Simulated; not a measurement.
# Ni4H4Sn4Ce4, PBE: a self-consistent calculation at fixed positions

Program: an electronic-structure code (development build), plane waves with its own PAW datasets. The cell is strained, with displaced atoms. It was generated, and needn't be a real material.

## Input

Lengths are in Å, energies in eV and positions fractional. Keys for the starting density, mixing and convergence are left out.

```yaml
crystal:
  lattice:
    - [7.419777, 0.075899, -0.061103]
    - [0.088566, 8.467259, -0.029035]
    - [-0.037128, -0.015119, 4.38175]
  atoms:
    - { symbol: Ni, position: [0.766356, 0.907715, 0.226731] }
    - { symbol: Ni, position: [0.219314, 0.106782, 0.736213] }
    - { symbol: Ni, position: [0.704764, 0.398556, 0.763962] }
    - { symbol: Ni, position: [0.288129, 0.589148, 0.242154] }
    - { symbol: H, position: [0.438018, 0.041483, 0.759635] }
    - { symbol: H, position: [0.554038, 0.910887, 0.293549] }
    - { symbol: H, position: [0.05626, 0.583619, 0.302694] }
    - { symbol: H, position: [0.924752, 0.415443, 0.718362] }
    - { symbol: Sn, position: [0.69062, 0.552411, 0.297838] }
    - { symbol: Sn, position: [0.306139, 0.428527, 0.810624] }
    - { symbol: Sn, position: [0.845168, 0.099287, 0.784905] }
    - { symbol: Sn, position: [0.178967, 0.9395, 0.262625] }
    - { symbol: Ce, position: [0.030421, 0.313243, 0.233573] }
    - { symbol: Ce, position: [0.980605, 0.684059, 0.714455] }
    - { symbol: Ce, position: [0.483707, 0.791724, 0.715885] }
    - { symbol: Ce, position: [0.52013, 0.199183, 0.225577] }
kpoints:
  mp_grid: { grid: [3, 2, 4], shift: [0.0, 0.0, 0.0] }
magnetization:
  spin_polarized: false
scf:
  occupations: { method: fermi_dirac }
  lower_state_search: "off"
hamiltonian:
  pseudopotentials: { kind: paw }
  xc: pbe
basis:
  ecutwfc: 420
```

## Result

- Free energy: -73828.5999 eV per cell, -4614.2875 eV per atom (its zero depends on the PAW datasets)
- Energy extrapolated to zero smearing: -73828.1628 eV per cell
- Valence electrons: 180
- k-points at the start of the run: 14
- Spin: not polarised

Electrons near each atom are the smooth valence density's integral over a sphere (radii in Å: Ni 1.38, H 0.66, Sn 1.40, Ce 1.40). The spheres may overlap, only waves up to 11 Å⁻¹ are summed, and the values aren't ionic charges.

| Atom | Electrons |
|---|---|
| Ni 1 | 17.57 |
| Ni 2 | 17.69 |
| Ni 3 | 17.77 |
| Ni 4 | 17.70 |
| H 5 | 0.68 |
| H 6 | 0.70 |
| H 7 | 0.70 |
| H 8 | 0.67 |
| Sn 9 | 12.44 |
| Sn 10 | 12.48 |
| Sn 11 | 12.34 |
| Sn 12 | 12.34 |
| Ce 13 | 9.42 |
| Ce 14 | 9.36 |
| Ce 15 | 9.36 |
| Ce 16 | 9.33 |

Long-wave Fourier components of the smooth valence density, as its integral over the cell times exp(-iG·r), in electrons:

| h k l | d, Å | Re | Im |
|---|---|---|---|
| 0 1 0 | 8.466 | -4.13 | -6.23 |
| 1 0 0 | 7.418 | -0.39 | -1.40 |
| 1 1 0 | 5.637 | 13.4 | -2.64 |
| 1 -1 0 | 5.523 | 14.1 | 2.05 |
| 0 0 1 | 4.381 | 3.38 | -0.64 |
| 0 2 0 | 4.233 | 26.7 | -1.45 |
| 0 1 -1 | 3.902 | -28.1 | -6.04 |
| 0 1 1 | 3.881 | 28.4 | -7.97 |
| 1 0 -1 | 3.800 | -1.04 | -1.84 |
| 1 0 1 | 3.745 | -0.02 | 2.31 |
| 1 2 0 | 3.709 | -27.3 | -6.59 |
| 2 0 0 | 3.709 | -52.1 | -3.53 |
| 1 -2 0 | 3.644 | 27.2 | 3.19 |
| 1 1 -1 | 3.488 | -17.8 | 8.47 |

This state isn't known to be the ground state.
